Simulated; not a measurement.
# O6La2V2, r2SCAN: a self-consistent calculation at fixed positions

Program: an electronic-structure code (development build), plane waves with its own PAW datasets. The cell matches entry 4124856 of the Crystallography Open Database, at 1.048 times its volume per atom.

## Input

Lengths are in Å, energies in eV and positions fractional. Keys for the starting density, mixing and convergence are left out.

```yaml
crystal:
  lattice:
    - [3.97201584, 3.97201584, 0.0]
    - [3.97201584, -3.97201584, 0.0]
    - [0.0, 0.0, 3.97201584]
  atoms:
    - { symbol: O, position: [0.0, 0.5, 0.0] }
    - { symbol: O, position: [0.5, 0.0, 0.0] }
    - { symbol: O, position: [0.25, 0.75, 0.5] }
    - { symbol: O, position: [0.75, 0.25, 0.5] }
    - { symbol: O, position: [0.25, 0.25, 0.5] }
    - { symbol: O, position: [0.75, 0.75, 0.5] }
    - { symbol: La, position: [0.0, 0.0, 0.0] }
    - { symbol: La, position: [0.5, 0.5, 0.0] }
    - { symbol: V, position: [0.0, 0.5, 0.5] }
    - { symbol: V, position: [0.5, 0.0, 0.5] }
kpoints:
  mp_grid: { grid: [3, 3, 5], shift: [0.0, 0.0, 0.0] }
magnetization:
  spin_polarized: true
scf:
  occupations: { method: tetrahedron }
hamiltonian:
  pseudopotentials: { kind: paw }
  xc: r2scan
basis:
  ecutwfc: 500
```

## Result

- Free energy: -21791.4723 eV per cell, -2179.1472 eV per atom (its zero depends on the PAW datasets)
- Valence electrons: 84
- k-points at the start of the run: 23 (the crystal's symmetry wasn't imposed)
- Spin: collinear
- Total spin moment of the cell: about 0.0 μB

Electrons near each atom are the smooth valence density's integral over a sphere (radii in Å: O 0.95, La 1.40, V 1.40). The spheres may overlap, only waves up to 11 Å⁻¹ are summed, and the values aren't ionic charges. The spin moments are the program's own, from other spheres that don't overlap.

| Atom | Electrons | Spin moment, μB |
|---|---|---|
| O 1 | 5.74 | 0.05 |
| O 2 | 5.74 | -0.05 |
| O 3 | 5.74 | 0.00 |
| O 4 | 5.74 | 0.00 |
| O 5 | 5.74 | 0.00 |
| O 6 | 5.74 | 0.00 |
| La 7 | 8.02 | 0.00 |
| La 8 | 8.02 | 0.00 |
| V 9 | 13.04 | -1.37 |
| V 10 | 13.04 | 1.37 |

Long-wave Fourier components of the smooth valence density, as the integral over the cell of the density times exp(-iG·r), in electrons:

| h k l | d, Å | Re | Im |
|---|---|---|---|
| 0 0 1 | 3.972 | -18.4 | 0.00 |
| 1 1 0 | 3.972 | -18.2 | 0.00 |
| 1 -1 0 | 3.972 | -18.2 | 0.00 |
| 0 2 0 | 2.809 | 14.1 | 0.00 |
| 1 1 1 | 2.809 | 14.1 | 0.00 |
| 1 1 -1 | 2.809 | 14.1 | 0.00 |
| 1 -1 1 | 2.809 | 14.1 | 0.00 |
| 1 -1 -1 | 2.809 | 14.1 | 0.00 |
| 2 0 0 | 2.809 | 14.1 | 0.00 |
| 0 2 1 | 2.293 | 12.9 | 0.00 |
| 0 2 -1 | 2.293 | 12.9 | 0.00 |
| 2 0 1 | 2.293 | 12.9 | 0.00 |
| 2 0 -1 | 2.293 | 12.9 | 0.00 |
| 0 0 2 | 1.986 | 32.2 | 0.00 |

This state isn't known to be the ground state.
